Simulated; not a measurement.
# Nb2Cu2P2O2, a composed functional: a self-consistent calculation at fixed positions

Program: an electronic-structure code (development build), plane waves with its own PAW datasets. The cell is a known structure type with other elements put in, at an estimated volume. It was generated, and needn't be a real material.

## Input

Lengths are in Å, energies in eV and positions fractional. Keys for the starting density, mixing and convergence are left out.

```yaml
crystal:
  lattice:
    - [3.642748, 0.0, 0.0]
    - [0.0, 3.642748, 0.0]
    - [0.0, 0.0, 7.905896]
  atoms:
    - { symbol: Nb, position: [0.25, 0.25, 0.66362] }
    - { symbol: Nb, position: [0.75, 0.75, 0.33638] }
    - { symbol: Cu, position: [0.75, 0.25, 0.0] }
    - { symbol: Cu, position: [0.25, 0.75, 0.0] }
    - { symbol: P, position: [0.25, 0.25, 0.1784] }
    - { symbol: P, position: [0.75, 0.75, 0.8216] }
    - { symbol: O, position: [0.75, 0.25, 0.5] }
    - { symbol: O, position: [0.25, 0.75, 0.5] }
kpoints:
  mp_grid: { grid: [5, 5, 3], shift: [0.0, 0.0, 0.0] }
magnetization:
  spin_polarized: false
scf:
  occupations: { method: methfessel_paxton, width: 0.0607 }
  lower_state_search: "off"
hamiltonian:
  pseudopotentials: { kind: paw }
  xc: { exchange: r2scan, correlation: pbe }
basis:
  ecutwfc: 500
```

## Result

- Free energy: -25046.2200 eV per cell, -3130.7775 eV per atom (its zero depends on the PAW datasets)
- Energy extrapolated to zero smearing: -25046.2194 eV per cell
- Valence electrons: 86
- k-points at the start of the run: 12
- Spin: not polarised

Electrons near each atom are the smooth valence density's integral over a sphere (radii in Å: Nb 1.40, Cu 1.40, P 1.39, O 0.95). The spheres may overlap, only waves up to 11 Å⁻¹ are summed, and the values aren't ionic charges.

| Atom | Electrons |
|---|---|
| Nb 1 | 11.08 |
| Nb 2 | 11.08 |
| Cu 3 | 19.16 |
| Cu 4 | 19.16 |
| P 5 | 4.95 |
| P 6 | 4.95 |
| O 7 | 5.73 |
| O 8 | 5.73 |

Long-wave Fourier components of the smooth valence density, as its integral over the cell times exp(-iG·r), in electrons:

| h k l | d, Å | Re | Im |
|---|---|---|---|
| 0 0 1 | 7.906 | 16.6 | 0.00 |
| 0 0 2 | 3.953 | 30.9 | 0.00 |
| 0 1 1 | 3.308 | 8.62 | 0.00 |
| 0 1 -1 | 3.308 | -8.62 | 0.00 |
| 1 0 1 | 3.308 | 8.62 | 0.00 |
| 1 0 -1 | 3.308 | -8.62 | 0.00 |
| 0 1 2 | 2.679 | -12.4 | 0.00 |
| 0 1 -2 | 2.679 | 12.4 | 0.00 |
| 1 0 2 | 2.679 | -12.4 | 0.00 |
| 1 0 -2 | 2.679 | 12.4 | 0.00 |
| 0 0 3 | 2.635 | 28.1 | 0.00 |
| 1 1 0 | 2.576 | 21.5 | 0.00 |
| 1 -1 0 | 2.576 | -21.5 | 0.00 |
| 1 1 1 | 2.449 | 23.0 | 0.00 |

This state isn't known to be the ground state.
